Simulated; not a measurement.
# AlK2O4, PBE: a self-consistent calculation at fixed positions

Program: an electronic-structure code (development build), plane waves with its own PAW datasets. The cell is a crystal's, with a point defect. It was generated, and needn't be a real material.

## Input

Lengths are in Å, energies in eV and positions fractional. Keys for the starting density, mixing and convergence are left out.

```yaml
crystal:
  lattice:
    - [-0.124056, 3.732095, 3.882726]
    - [3.844421, -0.096186, 3.854856]
    - [3.803279, 3.663082, -0.055044]
  atoms:
    - { symbol: Al, position: [0.114667, 0.165194, 0.101216] }
    - { symbol: K, position: [0.361863, 0.349155, 0.365304] }
    - { symbol: K, position: [0.604077, 0.61498, 0.616372] }
    - { symbol: O, position: [0.032907, 0.999277, 0.97482] }
    - { symbol: O, position: [0.504797, 0.981063, 0.998248] }
    - { symbol: O, position: [0.972816, 0.017092, 0.46865] }
    - { symbol: O, position: [0.999268, 0.522109, 0.976406] }
kpoints:
  mp_grid: { grid: [4, 4, 4], shift: [0.0, 0.0, 0.0] }
magnetization:
  spin_polarized: false
scf:
  occupations: { method: methfessel_paxton, width: 0.0376 }
  lower_state_search: "off"
hamiltonian:
  pseudopotentials: { kind: paw }
  xc: pbe
basis:
  ecutwfc: 420
```

## Result

- Free energy: -5878.6223 eV per cell, -839.8032 eV per atom (its zero depends on the PAW datasets)
- Energy extrapolated to zero smearing: -5878.6221 eV per cell
- Valence electrons: 45
- k-points at the start of the run: 36
- Spin: not polarised

Electrons near each atom are the smooth valence density's integral over a sphere (radii in Å: Al 1.40, K 1.40, O 0.95). The spheres may overlap, only waves up to 11 Å⁻¹ are summed, and the values aren't ionic charges.

| Atom | Electrons |
|---|---|
| Al 1 | 6.01 |
| K 2 | 7.83 |
| K 3 | 7.81 |
| O 4 | 5.52 |
| O 5 | 5.46 |
| O 6 | 5.53 |
| O 7 | 5.59 |

Long-wave Fourier components of the smooth valence density, as its integral over the cell times exp(-iG·r), in electrons:

| h k l | d, Å | Re | Im |
|---|---|---|---|
| 1 0 0 | 4.519 | 2.17 | -1.87 |
| 0 1 0 | 4.479 | 2.64 | -1.25 |
| 0 0 1 | 4.410 | 2.58 | -0.59 |
| 1 1 1 | 4.328 | -2.42 | -0.44 |
| 1 1 0 | 3.896 | -0.57 | -1.54 |
| 0 1 1 | 3.882 | -0.91 | -0.12 |
| 1 0 1 | 3.743 | 0.77 | -2.10 |
| 1 0 -1 | 2.780 | 9.51 | -1.42 |
| 1 -1 0 | 2.755 | 9.41 | 0.37 |
| 1 2 1 | 2.721 | -8.66 | -5.60 |
| 0 1 -1 | 2.710 | 9.63 | 2.60 |
| 2 1 1 | 2.689 | -8.50 | -5.95 |
| 1 1 2 | 2.638 | -9.00 | -1.78 |
| 1 -1 -1 | 2.375 | -12.5 | -0.56 |

This state isn't known to be the ground state.
